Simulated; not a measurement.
# CuLiO2, r2SCANh: a self-consistent calculation at fixed positions

Program: an electronic-structure code (development build), plane waves with its own PAW datasets. The cell is a known structure type with other elements put in, at an estimated volume. It was generated, and needn't be a real material.

## Input

Lengths are in Å, energies in eV and positions fractional. Keys for the starting density, mixing and convergence are left out.

```yaml
crystal:
  lattice:
    - [2.974415, 0.0, 0.0]
    - [-1.487207, 2.575922, 0.0]
    - [-1.487207, 0.858641, 4.69472]
  atoms:
    - { symbol: Cu, position: [0.0, 0.0, 0.0], spin: 1.0 }
    - { symbol: Li, position: [0.5, 0.5, 0.5] }
    - { symbol: O, position: [0.25, 0.75, 0.75] }
    - { symbol: O, position: [0.75, 0.25, 0.25] }
kpoints:
  mp_grid: { grid: [7, 7, 4], shift: [0, 0, 0] }
magnetization:
  spin_polarized: true
scf:
  occupations: { method: fermi_dirac }
hamiltonian:
  pseudopotentials: { kind: paw }
  xc: r2scanh
basis:
  ecutwfc: 500
```

## Result

- Free energy: -7971.7470 eV per cell, -1992.9368 eV per atom (its zero depends on the PAW datasets)
- Energy extrapolated to zero smearing: -7971.7469 eV per cell
- Valence electrons: 34
- k-points at the start of the run: 60
- Spin: collinear
- Total spin moment of the cell: about 2.0 μB

Electrons near each atom are the smooth valence density's integral over a sphere (radii in Å: Cu 1.40, Li 1.40, O 0.95). The spheres may overlap, only waves up to 11 Å⁻¹ are summed, and the values aren't ionic charges. The spin moments are the program's own, from other spheres that don't overlap.

| Atom | Electrons | Spin moment, μB |
|---|---|---|
| Cu 1 | 18.71 | 0.99 |
| Li 2 | 3.44 | 0.01 |
| O 3 | 5.62 | 0.51 |
| O 4 | 5.62 | 0.51 |

Long-wave Fourier components of the smooth valence density, as its integral over the cell times exp(-iG·r), in electrons:

| h k l | d, Å | Re | Im |
|---|---|---|---|
| 0 0 1 | 4.695 | 14.3 | 0.00 |
| 0 1 0 | 2.534 | 11.5 | 0.00 |
| 1 0 0 | 2.534 | 11.5 | 0.00 |
| 1 -1 -1 | 2.534 | 11.5 | 0.00 |
| 0 1 1 | 2.419 | 6.99 | 0.00 |
| 1 -1 0 | 2.419 | 6.99 | 0.00 |
| 1 0 -1 | 2.419 | 6.99 | 0.00 |
| 0 0 2 | 2.347 | 6.99 | 0.00 |
| 0 1 -1 | 2.079 | 19.5 | 0.00 |
| 1 0 1 | 2.079 | 19.5 | 0.00 |
| 1 -1 -2 | 2.079 | 19.5 | 0.00 |
| 0 1 2 | 1.901 | 9.44 | 0.00 |
| 1 0 -2 | 1.901 | 9.44 | 0.00 |
| 1 -1 1 | 1.901 | 9.44 | 0.00 |

This state isn't known to be the ground state.
